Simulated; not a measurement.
# Eu2Zn2, r2SCAN +U: a self-consistent calculation at fixed positions

Program: an electronic-structure code (development build), plane waves with its own PAW datasets. The cell is a known structure type with other elements put in, at an estimated volume. It was generated, and needn't be a real material.

## Input

Lengths are in Å, energies in eV and positions fractional. Keys for the starting density, mixing and convergence are left out.

```yaml
crystal:
  lattice:
    - [3.73465509, 3.73465509, 0.0]
    - [3.73465509, -3.73465509, 0.0]
    - [0.0, 0.0, 3.73465509]
  atoms:
    - { symbol: Eu, position: [0.0, 0.0, 0.0], spin: 7.0 }
    - { symbol: Eu, position: [0.5, 0.5, 0.0], spin: -7.0 }
    - { symbol: Zn, position: [0.0, 0.5, 0.5], spin: 0.0 }
    - { symbol: Zn, position: [0.5, 0.0, 0.5], spin: 0.0 }
kpoints:
  mp_grid: { grid: [4, 4, 5], shift: [0.0, 0.0, 0.0] }
magnetization:
  spin_polarized: true
scf:
  occupations: { method: fermi_dirac }
hamiltonian:
  pseudopotentials: { kind: paw }
  xc: r2scan
  hubbard:
    projectors: all-electron-ortho-atomic
    sites: [{ species: Eu, l: f, u_eff: 3.54 }]
basis:
  ecutwfc: 500
```

## Result

- Free energy: -24212.5201 eV per cell, -6053.1300 eV per atom (its zero depends on the PAW datasets)
- Energy extrapolated to zero smearing: -24212.4849 eV per cell
- Valence electrons: 58
- k-points at the start of the run: 18
- Spin: collinear
- Total spin moment of the cell: about 0.0 μB

Electrons near each atom are the smooth valence density's integral over a sphere (radii in Å: Eu 1.40, Zn 1.40). The spheres may overlap, only waves up to 11 Å⁻¹ are summed, and the values aren't ionic charges. The spin moments are the program's own, from other spheres that don't overlap.

| Atom | Electrons | Spin moment, μB |
|---|---|---|
| Eu 1 | 14.90 | 7.01 |
| Eu 2 | 14.90 | -7.01 |
| Zn 3 | 11.17 | 0.00 |
| Zn 4 | 11.17 | 0.00 |

Long-wave Fourier components of the smooth valence density, as its integral over the cell times exp(-iG·r), in electrons:

| h k l | d, Å | Re | Im |
|---|---|---|---|
| 0 0 1 | 3.735 | 4.10 | 0.00 |
| 1 1 0 | 3.735 | 4.11 | 0.00 |
| 1 -1 0 | 3.735 | 4.11 | 0.00 |
| 0 2 0 | 2.641 | 33.0 | 0.00 |
| 1 1 1 | 2.641 | 32.9 | 0.00 |
| 1 1 -1 | 2.641 | 32.9 | 0.00 |
| 1 -1 1 | 2.641 | 32.9 | 0.00 |
| 1 -1 -1 | 2.641 | 32.9 | 0.00 |
| 2 0 0 | 2.641 | 33.0 | 0.00 |
| 0 2 1 | 2.156 | 0.32 | 0.00 |
| 0 2 -1 | 2.156 | 0.32 | 0.00 |
| 2 0 1 | 2.156 | 0.32 | 0.00 |
| 2 0 -1 | 2.156 | 0.32 | 0.00 |
| 0 0 2 | 1.867 | 22.8 | 0.00 |

This state isn't known to be the ground state.
